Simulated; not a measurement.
# Mn2Zn2P3Ni6, a composed functional: a self-consistent calculation at fixed positions

Program: an electronic-structure code (development build), plane waves with its own PAW datasets. The cell is a stack of two films. It was generated, and needn't be a real material.

## Input

Lengths are in Å, energies in eV and positions fractional. Keys for the starting density, mixing and convergence are left out.

```yaml
crystal:
  lattice:
    - [5.54475, 0.020831, 0.009263]
    - [-0.013232, -3.507825, 0.005735]
    - [0.014861, -0.014487, 8.748656]
  atoms:
    - { symbol: Mn, position: [0.436837, 0.623774, 0.185952] }
    - { symbol: Mn, position: [0.939073, 0.619182, 0.170884] }
    - { symbol: Zn, position: [0.679164, 0.064125, 0.288394] }
    - { symbol: Zn, position: [0.198143, 0.092566, 0.068353] }
    - { symbol: P, position: [0.831472, 0.839645, 0.674645] }
    - { symbol: P, position: [0.373232, 0.91214, 0.494454] }
    - { symbol: Ni, position: [0.758797, 0.393836, 0.89276] }
    - { symbol: Ni, position: [0.133113, 0.336304, 0.643005] }
    - { symbol: Ni, position: [0.642398, 0.342565, 0.524813] }
    - { symbol: Ni, position: [0.093, 0.879013, 0.881717] }
    - { symbol: Ni, position: [0.000632, 0.825194, 0.463746] }
    - { symbol: Ni, position: [0.497323, 0.850073, 0.73843] }
    - { symbol: P, position: [0.345456, 0.346537, 0.877243] }
kpoints:
  mp_grid: { grid: [3, 5, 2], shift: [0.0, 0.5, 0.0] }
magnetization:
  spin_polarized: false
scf:
  occupations: { method: fermi_dirac, width: 0.0316 }
  lower_state_search: "off"
hamiltonian:
  pseudopotentials: { kind: paw }
  xc:
    exchange: { pbe: { weight: 1.0, kappa: 1.241, mu: 0.2503 } }
    correlation: lyp
basis:
  ecutwfc: 420
```

## Result

- Free energy: -51930.0801 eV per cell, -3994.6215 eV per atom (its zero depends on the PAW datasets)
- Energy extrapolated to zero smearing: -51930.0488 eV per cell
- Valence electrons: 177
- k-points at the start of the run: 16
- Spin: not polarised

Electrons near each atom are the smooth valence density's integral over a sphere (radii in Å: Mn 1.40, Zn 1.40, P 1.39, Ni 1.38). The spheres may overlap, only waves up to 11 Å⁻¹ are summed, and the values aren't ionic charges.

| Atom | Electrons |
|---|---|
| Mn 1 | 14.47 |
| Mn 2 | 14.45 |
| Zn 3 | 11.81 |
| Zn 4 | 12.70 |
| P 5 | 5.66 |
| P 6 | 5.09 |
| Ni 7 | 17.61 |
| Ni 8 | 17.84 |
| Ni 9 | 17.99 |
| Ni 10 | 18.60 |
| Ni 11 | 18.17 |
| Ni 12 | 18.50 |
| P 13 | 5.36 |

Long-wave Fourier components of the smooth valence density, as its integral over the cell times exp(-iG·r), in electrons:

| h k l | d, Å | Re | Im |
|---|---|---|---|
| 0 0 1 | 8.749 | -2.97 | 17.5 |
| 1 0 0 | 5.545 | 11.4 | 4.52 |
| 1 0 1 | 4.691 | 12.0 | -9.96 |
| 1 0 -1 | 4.676 | -2.83 | -10.8 |
| 0 0 2 | 4.374 | -1.63 | -6.12 |
| 0 1 0 | 3.508 | 0.45 | 9.50 |
| 1 0 2 | 3.440 | 2.93 | 7.83 |
| 1 0 -2 | 3.429 | 41.7 | -6.15 |
| 0 1 1 | 3.260 | 8.50 | 9.64 |
| 0 1 -1 | 3.252 | -10.5 | 3.12 |
| 1 -1 0 | 2.974 | -6.39 | -24.4 |
| 1 1 0 | 2.954 | 15.3 | -7.45 |
| 0 0 3 | 2.916 | -34.6 | 16.6 |
| 1 -1 -1 | 2.817 | 3.10 | -3.82 |

This state isn't known to be the ground state.
